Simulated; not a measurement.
# IrPt2F6, PBE: a self-consistent calculation at fixed positions

Program: an electronic-structure code (development build), plane waves with its own PAW datasets. The cell is a known structure type with other elements put in, at an estimated volume. It was generated, and needn't be a real material.

## Input

Lengths are in Å, energies in eV and positions fractional. Keys for the starting density, mixing and convergence are left out.

```yaml
crystal:
  lattice:
    - [2.58735, 4.481421, 0.0]
    - [-2.58735, 4.481421, 0.0]
    - [0.0, 0.0, 4.154023]
  atoms:
    - { symbol: Ir, position: [0.0, 0.0, 0.5] }
    - { symbol: Pt, position: [0.6667, 0.6666, 0.20338] }
    - { symbol: Pt, position: [0.3333, 0.3334, 0.79662] }
    - { symbol: F, position: [0.15652, 0.15648, 0.2798] }
    - { symbol: F, position: [0.687, 0.15652, 0.2798] }
    - { symbol: F, position: [0.15648, 0.687, 0.2798] }
    - { symbol: F, position: [0.313, 0.84352, 0.7202] }
    - { symbol: F, position: [0.84352, 0.84348, 0.7202] }
    - { symbol: F, position: [0.84348, 0.313, 0.7202] }
kpoints:
  mp_grid: { grid: [4, 4, 4], shift: [0.0, 0.0, 0.0] }
magnetization:
  spin_polarized: false
scf:
  occupations: { method: fermi_dirac, width: 0.0167 }
  lower_state_search: "off"
hamiltonian:
  pseudopotentials: { kind: paw }
  xc: pbe
basis:
  ecutwfc: 420
```

## Result

- Free energy: -41808.6142 eV per cell, -4645.4016 eV per atom (its zero depends on the PAW datasets)
- Energy extrapolated to zero smearing: -41808.6078 eV per cell
- Valence electrons: 95
- k-points at the start of the run: 24
- Spin: not polarised

Electrons near each atom are the smooth valence density's integral over a sphere (radii in Å: Ir 1.40, Pt 1.40, F 0.96). The spheres may overlap, only waves up to 11 Å⁻¹ are summed, and the values aren't ionic charges.

| Atom | Electrons |
|---|---|
| Ir 1 | 20.99 |
| Pt 2 | 16.64 |
| Pt 3 | 16.64 |
| F 4 | 6.97 |
| F 5 | 6.97 |
| F 6 | 6.97 |
| F 7 | 6.97 |
| F 8 | 6.97 |
| F 9 | 6.97 |

Long-wave Fourier components of the smooth valence density, as its integral over the cell times exp(-iG·r), in electrons:

| h k l | d, Å | Re | Im |
|---|---|---|---|
| 0 1 0 | 4.481 | 7.61 | 0.00 |
| 1 0 0 | 4.481 | 7.62 | 0.00 |
| 1 1 0 | 4.481 | 7.62 | 0.00 |
| 0 0 1 | 4.154 | -11.3 | 0.00 |
| 0 1 1 | 3.046 | -4.11 | 0.00 |
| 0 1 -1 | 3.046 | -25.0 | 0.00 |
| 1 0 1 | 3.046 | -4.10 | 0.00 |
| 1 0 -1 | 3.046 | -25.0 | 0.00 |
| 1 1 1 | 3.046 | -25.0 | 0.00 |
| 1 1 -1 | 3.046 | -4.10 | 0.00 |
| 1 2 0 | 2.587 | 17.6 | 0.00 |
| 1 -1 0 | 2.587 | 17.6 | 0.00 |
| 2 1 0 | 2.587 | 17.6 | 0.00 |
| 0 2 0 | 2.241 | -13.9 | 0.00 |

This state isn't known to be the ground state.
